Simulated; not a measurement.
# Fe2O6Ba2, r2SCAN +U: a self-consistent calculation at fixed positions

Program: an electronic-structure code (development build), plane waves with its own PAW datasets. The cell matches entry 4124844 of the Crystallography Open Database, at 0.992 times its volume per atom.

## Input

Lengths are in Å, energies in eV and positions fractional. Keys for the starting density, mixing and convergence are left out.

```yaml
crystal:
  lattice:
    - [4.00906953, 0.0, 0.0]
    - [0.0, 4.00906953, 0.0]
    - [0.0, 0.0, 8.01813906]
  atoms:
    - { symbol: Fe, position: [0.5, 0.5, 0.25], spin: 4.0 }
    - { symbol: Fe, position: [0.5, 0.5, 0.75], spin: 4.0 }
    - { symbol: O, position: [0.5, 0.5, 0.0], spin: 0.0 }
    - { symbol: O, position: [0.5, 0.5, 0.5], spin: 0.0 }
    - { symbol: O, position: [0.0, 0.5, 0.25], spin: 0.0 }
    - { symbol: O, position: [0.0, 0.5, 0.75], spin: 0.0 }
    - { symbol: O, position: [0.5, 0.0, 0.25], spin: 0.0 }
    - { symbol: O, position: [0.5, 0.0, 0.75], spin: 0.0 }
    - { symbol: Ba, position: [0.0, 0.0, 0.0], spin: 0.0 }
    - { symbol: Ba, position: [0.0, 0.0, 0.5], spin: 0.0 }
kpoints:
  mp_grid: { grid: [5, 5, 3], shift: [0.0, 0.0, 0.0] }
magnetization:
  spin_polarized: true
scf:
  occupations: { method: fermi_dirac }
hamiltonian:
  pseudopotentials: { kind: paw }
  xc: r2scan
  hubbard:
    projectors: all-electron-ortho-atomic
    sites: [{ species: Fe, l: d, u_eff: 6.92 }]
basis:
  ecutwfc: 500
```

## Result

- Free energy: -24312.1520 eV per cell, -2431.2152 eV per atom (its zero depends on the PAW datasets)
- Energy extrapolated to zero smearing: -24312.0677 eV per cell
- Valence electrons: 88
- k-points at the start of the run: 12
- Spin: collinear
- Total spin moment of the cell: about 8.3 μB

Electrons near each atom are the smooth valence density's integral over a sphere (radii in Å: Fe 1.40, O 0.95, Ba 1.40). The spheres may overlap, only waves up to 11 Å⁻¹ are summed, and the values aren't ionic charges. The spin moments are the program's own, from other spheres that don't overlap.

| Atom | Electrons | Spin moment, μB |
|---|---|---|
| Fe 1 | 15.70 | 4.02 |
| Fe 2 | 15.70 | 4.02 |
| O 3 | 5.68 | -0.07 |
| O 4 | 5.68 | -0.07 |
| O 5 | 5.68 | -0.07 |
| O 6 | 5.68 | -0.07 |
| O 7 | 5.68 | -0.07 |
| O 8 | 5.68 | -0.07 |
| Ba 9 | 7.41 | 0.00 |
| Ba 10 | 7.41 | 0.00 |

Long-wave Fourier components of the smooth valence density, as its integral over the cell times exp(-iG·r), in electrons:

| h k l | d, Å | Re | Im |
|---|---|---|---|
| 0 0 2 | 4.009 | -25.0 | 0.00 |
| 0 1 0 | 4.009 | -25.0 | 0.00 |
| 1 0 0 | 4.009 | -25.0 | 0.00 |
| 0 1 2 | 2.835 | 18.7 | 0.00 |
| 0 1 -2 | 2.835 | 18.7 | 0.00 |
| 1 0 2 | 2.835 | 18.7 | 0.00 |
| 1 0 -2 | 2.835 | 18.7 | 0.00 |
| 1 1 0 | 2.835 | 18.7 | 0.00 |
| 1 -1 0 | 2.835 | 18.7 | 0.00 |
| 1 1 2 | 2.315 | 6.68 | 0.00 |
| 1 1 -2 | 2.315 | 6.68 | 0.00 |
| 1 -1 2 | 2.315 | 6.68 | 0.00 |
| 1 -1 -2 | 2.315 | 6.68 | 0.00 |
| 0 0 4 | 2.005 | 36.7 | 0.00 |

This state isn't known to be the ground state.
